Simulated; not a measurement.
# O8Ni4KSr, a composed functional: a self-consistent calculation at fixed positions

Program: an electronic-structure code (development build), plane waves with its own PAW datasets. The cell is a known structure type with other elements put in, at an estimated volume. It was generated, and needn't be a real material.

## Input

Lengths are in Å, energies in eV and positions fractional. Keys for the starting density, mixing and convergence are left out.

```yaml
crystal:
  lattice:
    - [5.37762338, 0.0, 0.0]
    - [-2.68881119, 4.65715952, 0.0]
    - [0.0, 0.0, 7.9934178]
  atoms:
    - { symbol: O, position: [0.3333, 0.6667, 0.0] }
    - { symbol: O, position: [0.6667, 0.3333, 0.0] }
    - { symbol: O, position: [0.346, 0.0, 0.28] }
    - { symbol: O, position: [0.0, 0.346, 0.28] }
    - { symbol: O, position: [0.654, 0.654, 0.28] }
    - { symbol: O, position: [0.0, 0.654, 0.72] }
    - { symbol: O, position: [0.654, 0.0, 0.72] }
    - { symbol: O, position: [0.346, 0.346, 0.72] }
    - { symbol: Ni, position: [0.3333, 0.6667, 0.225] }
    - { symbol: Ni, position: [0.3333, 0.6667, 0.775] }
    - { symbol: Ni, position: [0.6667, 0.3333, 0.775] }
    - { symbol: Ni, position: [0.6667, 0.3333, 0.225] }
    - { symbol: K, position: [0.0, 0.0, 0.0] }
    - { symbol: Sr, position: [0.0, 0.0, 0.5] }
kpoints:
  mp_grid: { grid: [4, 4, 3], shift: [0.0, 0.0, 0.5] }
magnetization:
  spin_polarized: false
scf:
  occupations: { method: gaussian, width: 0.1712 }
  lower_state_search: "off"
hamiltonian:
  pseudopotentials: { kind: paw }
  xc: { exchange: b88, correlation: lda }
basis:
  ecutwfc: 420
```

## Result

- Free energy: -33285.1423 eV per cell, -2377.5102 eV per atom (its zero depends on the PAW datasets)
- Energy extrapolated to zero smearing: -33285.0755 eV per cell
- Valence electrons: 139
- k-points at the start of the run: 17
- Spin: not polarised

Electrons near each atom are the smooth valence density's integral over a sphere (radii in Å: O 0.95, Ni 1.38, K 1.40, Sr 1.40). The spheres may overlap, only waves up to 11 Å⁻¹ are summed, and the values aren't ionic charges.

| Atom | Electrons |
|---|---|
| O 1 | 5.62 |
| O 2 | 5.62 |
| O 3 | 5.68 |
| O 4 | 5.68 |
| O 5 | 5.68 |
| O 6 | 5.68 |
| O 7 | 5.68 |
| O 8 | 5.68 |
| Ni 9 | 18.77 |
| Ni 10 | 18.77 |
| Ni 11 | 18.77 |
| Ni 12 | 18.77 |
| K 13 | 7.84 |
| Sr 14 | 8.05 |

Long-wave Fourier components of the smooth valence density, as its integral over the cell times exp(-iG·r), in electrons:

| h k l | d, Å | Re | Im |
|---|---|---|---|
| 0 0 1 | 7.993 | 15.3 | 0.00 |
| 1 0 0 | 4.657 | -24.4 | 0.00 |
| 0 1 0 | 4.657 | -24.4 | 0.00 |
| 1 -1 0 | 4.657 | -24.4 | 0.00 |
| 0 1 1 | 4.024 | -9.48 | 0.00 |
| 0 1 -1 | 4.024 | -9.48 | 0.00 |
| 1 0 1 | 4.024 | -9.48 | 0.00 |
| 1 0 -1 | 4.024 | -9.48 | 0.00 |
| 1 -1 1 | 4.024 | -9.49 | 0.00 |
| 1 -1 -1 | 4.024 | -9.49 | 0.00 |
| 0 0 2 | 3.997 | -63.0 | 0.00 |
| 0 1 2 | 3.033 | 32.0 | 0.00 |
| 0 1 -2 | 3.033 | 32.0 | 0.00 |
| 1 0 2 | 3.033 | 32.0 | 0.00 |

This state isn't known to be the ground state.
